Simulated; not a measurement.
# FeRu2Sn, a composed functional: a self-consistent calculation at fixed positions

Program: an electronic-structure code (development build), plane waves with its own PAW datasets. The cell is a crystal's, with a point defect. It was generated, and needn't be a real material.

## Input

Lengths are in Å, energies in eV and positions fractional. Keys for the starting density, mixing and convergence are left out.

```yaml
crystal:
  lattice:
    - [0.103366, 3.171517, 3.029144]
    - [3.10993, 0.067835, 3.064675]
    - [3.067676, 3.164794, 0.110089]
  atoms:
    - { symbol: Fe, position: [0.008046, 0.997148, 0.090029] }
    - { symbol: Ru, position: [0.466072, 0.603866, 0.45389] }
    - { symbol: Sn, position: [0.243796, 0.224902, 0.254109] }
    - { symbol: Ru, position: [0.748354, 0.783991, 0.786408] }
kpoints:
  mp_grid: { grid: [5, 5, 5], shift: [0.5, 0.0, 0.0] }
magnetization:
  spin_polarized: false
scf:
  occupations: { method: cold, width: 0.0801 }
  lower_state_search: "off"
hamiltonian:
  pseudopotentials: { kind: paw }
  xc: { exchange: slater, correlation: vwn5 }
basis:
  ecutwfc: 420
```

## Result

- Free energy: -21814.0403 eV per cell, -5453.5101 eV per atom (its zero depends on the PAW datasets)
- Energy extrapolated to zero smearing: -21814.0413 eV per cell
- Valence electrons: 62
- k-points at the start of the run: 63
- Spin: not polarised

Electrons near each atom are the smooth valence density's integral over a sphere (radii in Å: Fe 1.40, Ru 1.40, Sn 1.40). The spheres may overlap, only waves up to 11 Å⁻¹ are summed, and the values aren't ionic charges.

| Atom | Electrons |
|---|---|
| Fe 1 | 16.14 |
| Ru 2 | 15.78 |
| Sn 3 | 13.03 |
| Ru 4 | 15.48 |

Long-wave Fourier components of the smooth valence density, as the integral over the cell of the density times exp(-iG·r), in electrons:

| h k l | d, Å | Re | Im |
|---|---|---|---|
| 1 1 1 | 3.634 | -7.00 | -6.33 |
| 0 1 0 | 3.530 | 7.56 | 8.56 |
| 1 0 0 | 3.471 | 1.97 | -1.25 |
| 0 0 1 | 3.460 | 2.24 | -8.35 |
| 1 0 1 | 3.133 | 0.12 | 0.12 |
| 0 1 1 | 3.034 | 2.02 | -6.46 |
| 1 1 0 | 2.989 | 2.78 | -4.19 |
| 1 1 2 | 2.200 | 21.3 | -10.7 |
| 2 1 1 | 2.188 | 25.6 | -6.60 |
| 1 2 1 | 2.182 | 22.9 | -11.9 |
| 1 -1 0 | 2.159 | 25.2 | 5.09 |
| 0 1 -1 | 2.138 | 23.1 | 0.89 |
| 1 0 -1 | 2.080 | 25.2 | 5.63 |
| 2 1 2 | 1.907 | 1.86 | -9.98 |

This state isn't known to be the ground state. Spin polarisation was switched off, and a magnetic state may lie much lower.
